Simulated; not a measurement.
# Cu2La2Se2O2, a composed functional: a self-consistent calculation at fixed positions

Program: an electronic-structure code (development build), plane waves with its own PAW datasets. The cell matches entry 1532344 of the Crystallography Open Database, at 1.049 times its volume per atom.

## Input

Lengths are in Å, energies in eV and positions fractional. Keys for the starting density, mixing and convergence are left out.

```yaml
crystal:
  lattice:
    - [4.13288, 0.0, 0.0]
    - [0.0, 4.13288, 0.0]
    - [0.0, 0.0, 8.939744]
  atoms:
    - { symbol: Cu, position: [0.25, 0.75, 0.5] }
    - { symbol: Cu, position: [0.75, 0.25, 0.5] }
    - { symbol: La, position: [0.25, 0.25, 0.1398] }
    - { symbol: La, position: [0.75, 0.75, 0.8602] }
    - { symbol: Se, position: [0.25, 0.25, 0.6698] }
    - { symbol: Se, position: [0.75, 0.75, 0.3302] }
    - { symbol: O, position: [0.25, 0.75, 0.0] }
    - { symbol: O, position: [0.75, 0.25, 0.0] }
kpoints:
  mp_grid: { grid: [4, 4, 2], shift: [0.5, 0.5, 0.5] }
magnetization:
  spin_polarized: false
scf:
  occupations: { method: cold, width: 0.0605 }
  lower_state_search: "off"
hamiltonian:
  pseudopotentials: { kind: paw }
  xc: { exchange: r2scan, correlation: pbe }
basis:
  ecutwfc: 500
```

## Result

- Free energy: -37894.4998 eV per cell, -4736.8125 eV per atom (its zero depends on the PAW datasets)
- Energy extrapolated to zero smearing: -37894.4998 eV per cell
- Valence electrons: 104
- k-points at the start of the run: 3
- Spin: not polarised

Electrons near each atom are the smooth valence density's integral over a sphere (radii in Å: Cu 1.40, La 1.40, Se 1.40, O 0.95). The spheres may overlap, only waves up to 11 Å⁻¹ are summed, and the values aren't ionic charges.

| Atom | Electrons |
|---|---|
| Cu 1 | 18.48 |
| Cu 2 | 18.48 |
| La 3 | 8.12 |
| La 4 | 8.12 |
| Se 5 | 15.26 |
| Se 6 | 15.26 |
| O 7 | 5.72 |
| O 8 | 5.72 |

Long-wave Fourier components of the smooth valence density, as its integral over the cell times exp(-iG·r), in electrons:

| h k l | d, Å | Re | Im |
|---|---|---|---|
| 0 0 1 | 8.940 | -27.4 | 0.00 |
| 0 0 2 | 4.470 | 27.7 | 0.00 |
| 0 1 1 | 3.751 | 13.3 | 0.00 |
| 0 1 -1 | 3.751 | -13.3 | 0.00 |
| 1 0 1 | 3.751 | 13.3 | 0.00 |
| 1 0 -1 | 3.751 | -13.3 | 0.00 |
| 0 1 2 | 3.034 | -26.6 | 0.00 |
| 0 1 -2 | 3.034 | 26.6 | 0.00 |
| 1 0 2 | 3.034 | -26.6 | 0.00 |
| 1 0 -2 | 3.034 | 26.6 | 0.00 |
| 0 0 3 | 2.980 | -5.22 | 0.00 |
| 1 1 0 | 2.922 | 8.84 | 0.00 |
| 1 -1 0 | 2.922 | -8.84 | 0.00 |
| 1 1 1 | 2.778 | -13.9 | 0.00 |

This state isn't known to be the ground state.
